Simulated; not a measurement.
# Tb8MgCd3, BLYP: a self-consistent calculation at fixed positions

Program: an electronic-structure code (development build), plane waves with its own PAW datasets. The cell is a crystal's, with a point defect. It was generated, and needn't be a real material.

## Input

Lengths are in Å, energies in eV and positions fractional. Keys for the starting density, mixing and convergence are left out.

```yaml
crystal:
  lattice:
    - [7.792535, 4.641075, -0.011364]
    - [-2.461183, 4.404947, 0.013825]
    - [-0.015804, 0.010908, 6.388049]
  atoms:
    - { symbol: Tb, position: [0.00714, 0.003965, 0.985329] }
    - { symbol: Tb, position: [0.504818, 0.489604, 0.010983] }
    - { symbol: Tb, position: [0.010432, 0.014982, 0.495331] }
    - { symbol: Tb, position: [0.510343, 0.502568, 0.500198] }
    - { symbol: Tb, position: [0.178507, 0.501984, 0.753603] }
    - { symbol: Tb, position: [0.659793, 0.016706, 0.761119] }
    - { symbol: Tb, position: [0.328601, 0.034283, 0.247778] }
    - { symbol: Tb, position: [0.852058, 0.543349, 0.260011] }
    - { symbol: Mg, position: [0.156576, 0.505342, 0.235081] }
    - { symbol: Cd, position: [0.668883, 0.98905, 0.249189] }
    - { symbol: Cd, position: [0.343648, 0.020251, 0.756087] }
    - { symbol: Cd, position: [0.835953, 0.464465, 0.745486] }
kpoints:
  mp_grid: { grid: [2, 4, 3], shift: [0.5, 0.5, 0.0] }
magnetization:
  spin_polarized: false
scf:
  occupations: { method: fermi_dirac }
  lower_state_search: "off"
hamiltonian:
  pseudopotentials: { kind: paw }
  xc: blyp
basis:
  ecutwfc: 420
```

## Result

- Free energy: -106420.6721 eV per cell, -8868.3893 eV per atom (its zero depends on the PAW datasets)
- Energy extrapolated to zero smearing: -106418.8146 eV per cell
- Valence electrons: 222
- k-points at the start of the run: 12
- Spin: not polarised

Electrons near each atom are the smooth valence density's integral over a sphere (radii in Å: Tb 1.40, Mg 1.40, Cd 1.40). The spheres may overlap, only waves up to 11 Å⁻¹ are summed, and the values aren't ionic charges.

| Atom | Electrons |
|---|---|
| Tb 1 | 17.05 |
| Tb 2 | 17.04 |
| Tb 3 | 17.05 |
| Tb 4 | 17.02 |
| Tb 5 | 17.03 |
| Tb 6 | 17.05 |
| Tb 7 | 17.03 |
| Tb 8 | 17.06 |
| Mg 9 | 9.24 |
| Cd 10 | 19.01 |
| Cd 11 | 19.05 |
| Cd 12 | 19.00 |

Long-wave Fourier components of the smooth valence density, as its integral over the cell times exp(-iG·r), in electrons:

| h k l | d, Å | Re | Im |
|---|---|---|---|
| 1 0 0 | 9.066 | -4.41 | 6.48 |
| 0 0 1 | 6.388 | 1.76 | 8.97 |
| 1 0 -1 | 5.229 | -8.57 | -3.63 |
| 1 0 1 | 5.215 | 5.80 | -0.76 |
| 0 1 0 | 5.044 | 8.88 | -7.75 |
| 2 0 0 | 4.533 | 5.12 | 3.54 |
| 1 1 0 | 4.460 | -4.73 | -4.91 |
| 1 -1 0 | 4.357 | 3.14 | -10.1 |
| 0 1 1 | 3.969 | 11.0 | -6.49 |
| 0 1 -1 | 3.948 | -6.74 | 5.47 |
| 2 0 -1 | 3.702 | 0.36 | 4.12 |
| 2 0 1 | 3.692 | -1.82 | -5.80 |
| 1 1 1 | 3.663 | 2.49 | 10.2 |
| 1 1 -1 | 3.651 | -3.66 | -0.43 |

This state isn't known to be the ground state.
